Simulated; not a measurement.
# Zn12RbOs4As3, PBE: a self-consistent calculation at fixed positions

Program: an electronic-structure code (development build), plane waves with its own PAW datasets. The cell is a stack of two films. It was generated, and needn't be a real material.

## Input

Lengths are in Å, energies in eV and positions fractional. Keys for the starting density, mixing and convergence are left out.

```yaml
crystal:
  lattice:
    - [5.396845, -0.006639, -0.00201]
    - [2.710649, -9.934963, -0.024384]
    - [-0.002608, 0.016472, 7.040048]
  atoms:
    - { symbol: Zn, position: [0.115161, 0.386615, 0.428929] }
    - { symbol: Zn, position: [0.784171, 0.06758, 0.038341] }
    - { symbol: Zn, position: [0.363699, 0.89552, 0.122767] }
    - { symbol: Zn, position: [0.632728, 0.358773, 0.212754] }
    - { symbol: Zn, position: [0.071595, 0.482652, 0.079888] }
    - { symbol: Zn, position: [0.878879, 0.869523, 0.322382] }
    - { symbol: Zn, position: [0.25526, 0.64499, 0.290861] }
    - { symbol: Zn, position: [0.208787, 0.208014, 0.132327] }
    - { symbol: Zn, position: [0.727411, 0.63778, 0.287718] }
    - { symbol: Zn, position: [0.52006, 0.10638, 0.369985] }
    - { symbol: Zn, position: [0.939178, 0.755059, 0.042046] }
    - { symbol: Zn, position: [0.019456, 0.119689, 0.377714] }
    - { symbol: Rb, position: [0.353788, 0.930217, 0.648086] }
    - { symbol: Os, position: [0.931381, 0.279689, 0.716558] }
    - { symbol: Os, position: [0.432659, 0.273268, 0.718208] }
    - { symbol: Os, position: [0.796165, 0.572908, 0.567481] }
    - { symbol: Os, position: [0.288509, 0.577086, 0.572547] }
    - { symbol: As, position: [0.766705, 0.12266, 0.562044] }
    - { symbol: As, position: [0.961287, 0.728139, 0.736417] }
    - { symbol: As, position: [0.598141, 0.46983, 0.860034] }
kpoints:
  mp_grid: { grid: [4, 2, 3], shift: [0.5, 0.0, 0.5] }
magnetization:
  spin_polarized: false
scf:
  occupations: { method: fermi_dirac }
  lower_state_search: "off"
hamiltonian:
  pseudopotentials: { kind: paw }
  xc: pbe
basis:
  ecutwfc: 420
```

## Result

- Free energy: -103185.8546 eV per cell, -5159.2927 eV per atom (its zero depends on the PAW datasets)
- Energy extrapolated to zero smearing: -103185.6660 eV per cell
- Valence electrons: 262
- k-points at the start of the run: 12
- Spin: not polarised

Electrons near each atom are the smooth valence density's integral over a sphere (radii in Å: Zn 1.40, Rb 1.40, Os 1.40, As 1.40). The spheres may overlap, only waves up to 11 Å⁻¹ are summed, and the values aren't ionic charges.

| Atom | Electrons |
|---|---|
| Zn 1 | 11.61 |
| Zn 2 | 10.99 |
| Zn 3 | 10.99 |
| Zn 4 | 10.99 |
| Zn 5 | 11.15 |
| Zn 6 | 11.28 |
| Zn 7 | 11.96 |
| Zn 8 | 11.26 |
| Zn 9 | 11.98 |
| Zn 10 | 12.07 |
| Zn 11 | 11.68 |
| Zn 12 | 12.23 |
| Rb 13 | 7.53 |
| Os 14 | 14.83 |
| Os 15 | 14.75 |
| Os 16 | 15.17 |
| Os 17 | 15.11 |
| As 18 | 15.63 |
| As 19 | 14.57 |
| As 20 | 14.16 |

Long-wave Fourier components of the smooth valence density, as its integral over the cell times exp(-iG·r), in electrons:

| h k l | d, Å | Re | Im |
|---|---|---|---|
| 0 1 0 | 9.931 | -24.0 | -14.8 |
| 0 0 1 | 7.040 | -28.1 | -13.7 |
| 0 1 -1 | 5.756 | -6.09 | 25.7 |
| 0 1 1 | 5.731 | 16.2 | -10.3 |
| 1 1 0 | 5.211 | -1.31 | 23.3 |
| 1 0 0 | 5.205 | 23.6 | 17.5 |
| 0 2 0 | 4.966 | -7.31 | -29.0 |
| 1 1 -1 | 4.192 | 1.73 | -13.0 |
| 1 2 0 | 4.188 | -8.21 | -2.93 |
| 1 0 1 | 4.186 | -11.8 | -5.87 |
| 1 1 1 | 4.185 | -3.81 | 8.85 |
| 1 0 -1 | 4.184 | 6.77 | 1.89 |
| 1 -1 0 | 4.178 | -3.28 | -9.23 |
| 0 2 -1 | 4.067 | 2.60 | 44.0 |

This state isn't known to be the ground state.
